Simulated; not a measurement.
# Pt4Cd4Sr4, r2SCAN with spin-orbit coupling: a self-consistent calculation at fixed positions

Program: an electronic-structure code (development build), plane waves with its own PAW datasets. The cell is strained, with displaced atoms. It was generated, and needn't be a real material.

## Input

Lengths are in Å, energies in eV and positions fractional. Keys for the starting density, mixing and convergence are left out.

```yaml
crystal:
  lattice:
    - [7.746691, 0.176373, -0.084143]
    - [0.104252, 4.721158, 0.0943]
    - [-0.095956, 0.181934, 8.816728]
  atoms:
    - { symbol: Pt, position: [0.274825, 0.232478, 0.357234] }
    - { symbol: Pt, position: [0.224788, 0.719176, 0.859643] }
    - { symbol: Pt, position: [0.775361, 0.232959, 0.103906] }
    - { symbol: Pt, position: [0.719049, 0.730995, 0.608274] }
    - { symbol: Cd, position: [0.167456, 0.21524, 0.061924] }
    - { symbol: Cd, position: [0.33766, 0.747491, 0.560535] }
    - { symbol: Cd, position: [0.609923, 0.238219, 0.423435] }
    - { symbol: Cd, position: [0.857236, 0.749711, 0.934822] }
    - { symbol: Sr, position: [0.031503, 0.248191, 0.682645] }
    - { symbol: Sr, position: [0.47929, 0.766269, 0.154858] }
    - { symbol: Sr, position: [0.532025, 0.230257, 0.834621] }
    - { symbol: Sr, position: [0.968547, 0.76921, 0.336172] }
kpoints:
  mp_grid: { grid: [3, 4, 2], shift: [0.5, 0.5, 0.5] }
magnetization:
  noncollinear: true
  spin_orbit: true
scf:
  occupations: { method: gaussian, width: 0.0115 }
hamiltonian:
  pseudopotentials: { kind: paw_fr }
  xc: r2scan
basis:
  ecutwfc: 500
```

## Result

- Free energy: -97298.4286 eV per cell, -8108.2024 eV per atom (its zero depends on the PAW datasets)
- Energy extrapolated to zero smearing: -97298.4283 eV per cell
- Valence electrons: 192
- k-points at the start of the run: 12
- Spin: spinor wavefunctions, with every site's spin moment under 0.01 μB

Electrons near each atom are the smooth valence density's integral over a sphere (radii in Å: Pt 1.40, Cd 1.40, Sr 1.40). The spheres may overlap, only waves up to 11 Å⁻¹ are summed, and the values aren't ionic charges.

| Atom | Electrons |
|---|---|
| Pt 1 | 16.94 |
| Pt 2 | 16.92 |
| Pt 3 | 16.90 |
| Pt 4 | 16.86 |
| Cd 5 | 18.75 |
| Cd 6 | 18.73 |
| Cd 7 | 18.74 |
| Cd 8 | 18.73 |
| Sr 9 | 8.01 |
| Sr 10 | 8.02 |
| Sr 11 | 8.03 |
| Sr 12 | 8.00 |

Long-wave Fourier components of the smooth valence density, as its integral over the cell times exp(-iG·r), in electrons:

| h k l | d, Å | Re | Im |
|---|---|---|---|
| 0 0 1 | 8.810 | 2.29 | -0.36 |
| 1 0 0 | 7.739 | -3.89 | -5.13 |
| 1 0 -1 | 5.882 | 31.8 | -1.90 |
| 1 0 1 | 5.749 | 30.9 | 7.28 |
| 0 1 0 | 4.715 | 5.66 | 0.21 |
| 0 0 2 | 4.405 | 31.8 | 3.32 |
| 0 1 1 | 4.230 | -39.9 | -12.9 |
| 1 1 0 | 4.110 | -2.49 | 4.61 |
| 0 1 -1 | 4.087 | 44.5 | 2.41 |
| 1 -1 0 | 3.947 | 2.93 | -6.29 |
| 2 0 0 | 3.870 | -43.7 | -1.38 |
| 1 0 -2 | 3.867 | -14.0 | 7.15 |
| 1 0 2 | 3.791 | 9.45 | 5.38 |
| 1 1 1 | 3.759 | -4.24 | 3.40 |

This state isn't known to be the ground state.
